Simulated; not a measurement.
# GdCuGa3, r2SCAN +U: a self-consistent calculation at fixed positions

Program: an electronic-structure code (development build), plane waves with its own PAW datasets. The cell is strained, with displaced atoms. It was generated, and needn't be a real material.

## Input

Lengths are in Å, energies in eV and positions fractional. Keys for the starting density, mixing and convergence are left out.

```yaml
crystal:
  lattice:
    - [-0.001743, 4.176315, -0.002545]
    - [4.163211, -0.001743, 0.000486]
    - [2.080113, 2.090541, -5.339913]
  atoms:
    - { symbol: Gd, position: [0.144717, 0.160254, 0.676422] }
    - { symbol: Cu, position: [0.540179, 0.470498, 0.92526] }
    - { symbol: Ga, position: [0.772572, 0.308593, 0.312334] }
    - { symbol: Ga, position: [0.328898, 0.79364, 0.261816] }
    - { symbol: Ga, position: [0.790926, 0.747854, 0.543328] }
kpoints:
  mp_grid: { grid: [5, 5, 4], shift: [0.5, 0.5, 0.0] }
magnetization:
  spin_polarized: true
scf:
  occupations: { method: fermi_dirac }
hamiltonian:
  pseudopotentials: { kind: paw }
  xc: r2scan
  hubbard:
    projectors: all-electron-ortho-atomic
    sites:
      - { species: Cu, l: d, u_eff: 3.01 }
      - { species: Gd, l: f, u_eff: 5.29 }
basis:
  ecutwfc: 500
```

## Result

- Free energy: -27347.9030 eV per cell, -5469.5806 eV per atom (its zero depends on the PAW datasets)
- Energy extrapolated to zero smearing: -27347.8776 eV per cell
- Valence electrons: 76
- k-points at the start of the run: 51
- Spin: collinear
- Total spin moment of the cell: about 7.2 μB

Electrons near each atom are the smooth valence density's integral over a sphere (radii in Å: Gd 1.40, Cu 1.40, Ga 1.40). The spheres may overlap, only waves up to 11 Å⁻¹ are summed, and the values aren't ionic charges. The spin moments are the program's own, from other spheres that don't overlap.

| Atom | Electrons | Spin moment, μB |
|---|---|---|
| Gd 1 | 15.78 | 7.09 |
| Cu 2 | 18.73 | 0.00 |
| Ga 3 | 12.26 | 0.00 |
| Ga 4 | 12.15 | -0.01 |
| Ga 5 | 12.81 | -0.01 |

Long-wave Fourier components of the smooth valence density, as its integral over the cell times exp(-iG·r), in electrons:

| h k l | d, Å | Re | Im |
|---|---|---|---|
| 0 0 1 | 5.339 | -7.21 | 2.19 |
| 1 0 1 | 3.891 | -15.4 | -0.73 |
| 1 0 0 | 3.888 | -8.76 | 5.26 |
| 0 1 0 | 3.879 | -10.3 | -2.96 |
| 0 1 1 | 3.878 | -6.74 | -5.51 |
| 1 -1 0 | 2.950 | 14.3 | -7.63 |
| 1 1 1 | 2.947 | 17.4 | -9.25 |
| 1 0 2 | 2.711 | -15.6 | -1.38 |
| 1 0 -1 | 2.707 | -19.9 | -6.81 |
| 0 1 -1 | 2.706 | -20.1 | -3.28 |
| 0 1 2 | 2.705 | -6.63 | -8.76 |
| 0 0 2 | 2.669 | -4.50 | 6.61 |
| 1 -1 1 | 2.583 | 5.43 | 28.5 |
| 1 1 2 | 2.581 | -9.43 | 38.4 |

This state isn't known to be the ground state.
